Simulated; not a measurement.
# In2Ta2F8, PBE: a self-consistent calculation at fixed positions

Program: an electronic-structure code (development build), plane waves with its own PAW datasets. The cell is a slab in vacuum. It was generated, and needn't be a real material.

## Input

Lengths are in Å, energies in eV and positions fractional. Keys for the starting density, mixing and convergence are left out.

```yaml
crystal:
  lattice:
    - [6.042626, 0.0, 0.0]
    - [0.020807, -5.429836, 0.0]
    - [0.0, 0.0, 14.093556]
  atoms:
    - { symbol: In, position: [0.301344, 0.245025, 0.319339] }
    - { symbol: In, position: [0.682219, 0.734856, 0.320812] }
    - { symbol: Ta, position: [0.816146, 0.228656, 0.137957] }
    - { symbol: Ta, position: [0.197032, 0.762057, 0.140953] }
    - { symbol: F, position: [0.389529, 0.879266, 0.227335] }
    - { symbol: F, position: [0.395559, 0.592129, 0.034673] }
    - { symbol: F, position: [0.613066, 0.111705, 0.039159] }
    - { symbol: F, position: [0.616429, 0.38381, 0.228945] }
    - { symbol: F, position: [0.124425, 0.416247, 0.208219] }
    - { symbol: F, position: [0.11527, 0.061623, 0.057541] }
    - { symbol: F, position: [0.895411, 0.544655, 0.064399] }
    - { symbol: F, position: [0.892757, 0.935812, 0.209412] }
kpoints:
  mp_grid: { grid: [3, 4, 1], shift: [0.0, 0.5, 0.0] }
magnetization:
  spin_polarized: false
scf:
  occupations: { method: fermi_dirac }
  lower_state_search: "off"
hamiltonian:
  pseudopotentials: { kind: paw }
  xc: pbe
basis:
  ecutwfc: 420
```

## Result

- Free energy: -37526.3176 eV per cell, -3127.1931 eV per atom (its zero depends on the PAW datasets)
- Energy extrapolated to zero smearing: -37526.0685 eV per cell
- Valence electrons: 108
- k-points at the start of the run: 6
- Spin: not polarised

Electrons near each atom are the smooth valence density's integral over a sphere (radii in Å: In 1.40, Ta 1.40, F 0.96). The spheres may overlap, only waves up to 11 Å⁻¹ are summed, and the values aren't ionic charges.

| Atom | Electrons |
|---|---|
| In 1 | 11.40 |
| In 2 | 11.35 |
| Ta 3 | 11.48 |
| Ta 4 | 11.47 |
| F 5 | 6.84 |
| F 6 | 6.61 |
| F 7 | 6.66 |
| F 8 | 6.76 |
| F 9 | 6.75 |
| F 10 | 6.69 |
| F 11 | 6.68 |
| F 12 | 6.79 |

Long-wave Fourier components of the smooth valence density, as its integral over the cell times exp(-iG·r), in electrons:

| h k l | d, Å | Re | Im |
|---|---|---|---|
| 0 0 1 | 14.094 | 37.1 | -77.1 |
| 0 0 2 | 7.047 | -21.1 | -29.3 |
| 1 0 0 | 6.043 | -0.72 | -1.22 |
| 1 0 1 | 5.554 | 7.67 | -0.04 |
| 1 0 -1 | 5.554 | 9.41 | -0.63 |
| 0 1 0 | 5.430 | 0.84 | -1.85 |
| 0 1 1 | 5.067 | 0.07 | -2.36 |
| 0 1 -1 | 5.067 | 1.85 | -0.68 |
| 0 0 3 | 4.698 | 4.61 | -3.43 |
| 1 0 2 | 4.587 | 2.38 | -16.1 |
| 1 0 -2 | 4.587 | 2.47 | 17.2 |
| 0 1 2 | 4.301 | -1.63 | -2.61 |
| 0 1 -2 | 4.301 | 0.64 | 1.22 |
| 1 1 0 | 4.046 | 3.86 | -2.47 |

This state isn't known to be the ground state.
